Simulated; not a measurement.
# Hg3, BLYP with spin-orbit coupling: a self-consistent calculation at fixed positions

Program: an electronic-structure code (development build), plane waves with its own PAW datasets. The cell is a known structure type with other elements put in, then strained and with its atoms displaced. It was generated, and needn't be a real material.

## Input

Lengths are in Å, energies in eV and positions fractional. Keys for the starting density, mixing and convergence are left out.

```yaml
crystal:
  lattice:
    - [4.502948, -0.000683, 0.002262]
    - [-2.25206, 3.904665, 0.014441]
    - [0.002571, 0.020435, 5.133014]
  atoms:
    - { symbol: Hg, position: [0.207063, 0.993451, 0.167983] }
    - { symbol: Hg, position: [0.012699, 0.223568, 0.826246] }
    - { symbol: Hg, position: [0.770444, 0.780769, 0.505109] }
kpoints:
  mp_grid: { grid: [5, 5, 4], shift: [0.0, 0.5, 0.5] }
magnetization:
  noncollinear: true
  spin_orbit: true
scf:
  occupations: { method: fermi_dirac }
hamiltonian:
  pseudopotentials: { kind: paw_fr }
  xc: blyp
basis:
  ecutwfc: 420
```

## Result

- Free energy: -41643.3332 eV per cell, -13881.1111 eV per atom (its zero depends on the PAW datasets)
- Energy extrapolated to zero smearing: -41643.3152 eV per cell
- Valence electrons: 60
- k-points at the start of the run: 50
- Spin: spinor wavefunctions, with every site's spin moment under 0.01 μB

Electrons near each atom are the smooth valence density's integral over a sphere (radii in Å: Hg 1.40). The spheres may overlap, only waves up to 11 Å⁻¹ are summed, and the values aren't ionic charges.

| Atom | Electrons |
|---|---|
| Hg 1 | 18.82 |
| Hg 2 | 18.83 |
| Hg 3 | 18.83 |

Long-wave Fourier components of the smooth valence density, as its integral over the cell times exp(-iG·r), in electrons:

| h k l | d, Å | Re | Im |
|---|---|---|---|
| 0 0 1 | 5.133 | -0.77 | 0.83 |
| 0 1 0 | 3.904 | 20.2 | 0.54 |
| 1 -1 0 | 3.901 | 21.9 | 0.91 |
| 1 0 0 | 3.900 | 20.7 | -0.78 |
| 0 1 1 | 3.119 | 16.2 | -27.5 |
| 1 0 1 | 3.113 | -4.35 | -10.9 |
| 1 -1 -1 | 3.111 | 12.1 | -1.91 |
| 1 -1 1 | 3.101 | -31.8 | -0.60 |
| 1 0 -1 | 3.098 | 16.2 | -27.7 |
| 0 1 -1 | 3.096 | -6.45 | -8.98 |
| 0 0 2 | 2.566 | -0.98 | -1.11 |
| 1 -2 0 | 2.254 | -4.31 | -14.2 |
| 1 1 0 | 2.253 | -5.07 | -15.0 |
| 2 -1 0 | 2.252 | -4.50 | 13.5 |

This state isn't known to be the ground state.
